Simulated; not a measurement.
# ONBH2, PBE: a self-consistent calculation at fixed positions

Program: an electronic-structure code (development build), plane waves with its own PAW datasets. The system is an isolated atom, molecule or cluster in a periodic box.

## Input

Lengths are in Å, energies in eV and positions fractional. Keys for the starting density, mixing and convergence are left out.

```yaml
crystal:
  lattice:
    - [11.52641, 0.0, 0.0]
    - [0.0, 14.268695, 0.0]
    - [0.0, 0.0, 10.993013]
  atoms:
    - { symbol: O, position: [0.527336167, 0.415714838, 0.531858032] }
    - { symbol: "N", position: [0.55352178, 0.491325658, 0.468141968] }
    - { symbol: B, position: [0.495778554, 0.573560552, 0.47636633] }
    - { symbol: H, position: [0.544369527, 0.360670048, 0.483566982] }
    - { symbol: H, position: [0.44647822, 0.639329952, 0.4920677] }
kpoints:
  mp_grid: { grid: [1, 1, 1], shift: [0.0, 0.0, 0.0] }
magnetization:
  spin_polarized: false
scf:
  occupations: { method: gaussian, width: 0.166 }
  lower_state_search: "off"
hamiltonian:
  pseudopotentials: { kind: paw }
  xc: pbe
basis:
  ecutwfc: 420
```

## Result

- Free energy: -1135.2549 eV per cell, -227.0510 eV per atom (its zero depends on the PAW datasets)
- Energy extrapolated to zero smearing: -1135.2549 eV per cell
- Valence electrons: 16
- k-points at the start of the run: 1
- Spin: not polarised

Electrons near each atom are the smooth valence density's integral over a sphere (radii in Å: O 0.95, N 1.02, B 1.15, H 0.66). The spheres may overlap, only waves up to 11 Å⁻¹ are summed, and the values aren't ionic charges.

| Atom | Electrons |
|---|---|
| O 1 | 6.04 |
| N 2 | 5.46 |
| B 3 | 3.56 |
| H 4 | 1.05 |
| H 5 | 0.82 |

Long-wave Fourier components of the smooth valence density, as its integral over the cell times exp(-iG·r), in electrons:

| h k l | d, Å | Re | Im |
|---|---|---|---|
| 0 1 0 | 14.269 | -13.9 | -1.97 |
| 1 0 0 | 11.526 | -15.0 | 2.53 |
| 0 0 1 | 10.993 | -15.1 | -0.31 |
| 1 1 0 | 8.966 | 14.0 | -0.48 |
| 1 -1 0 | 8.966 | 12.0 | -4.31 |
| 0 1 1 | 8.708 | 13.9 | 2.28 |
| 0 1 -1 | 8.708 | 12.5 | 1.50 |
| 1 0 1 | 7.955 | 14.3 | -2.16 |
| 1 0 -1 | 7.955 | 14.1 | -2.62 |
| 0 2 0 | 7.134 | 8.87 | 3.45 |
| 1 1 1 | 6.948 | -14.1 | 0.16 |
| 1 1 -1 | 6.948 | -12.5 | 0.69 |
| 1 -1 1 | 6.948 | -10.8 | 3.74 |
| 1 -1 -1 | 6.948 | -11.9 | 4.46 |

This state isn't known to be the ground state.
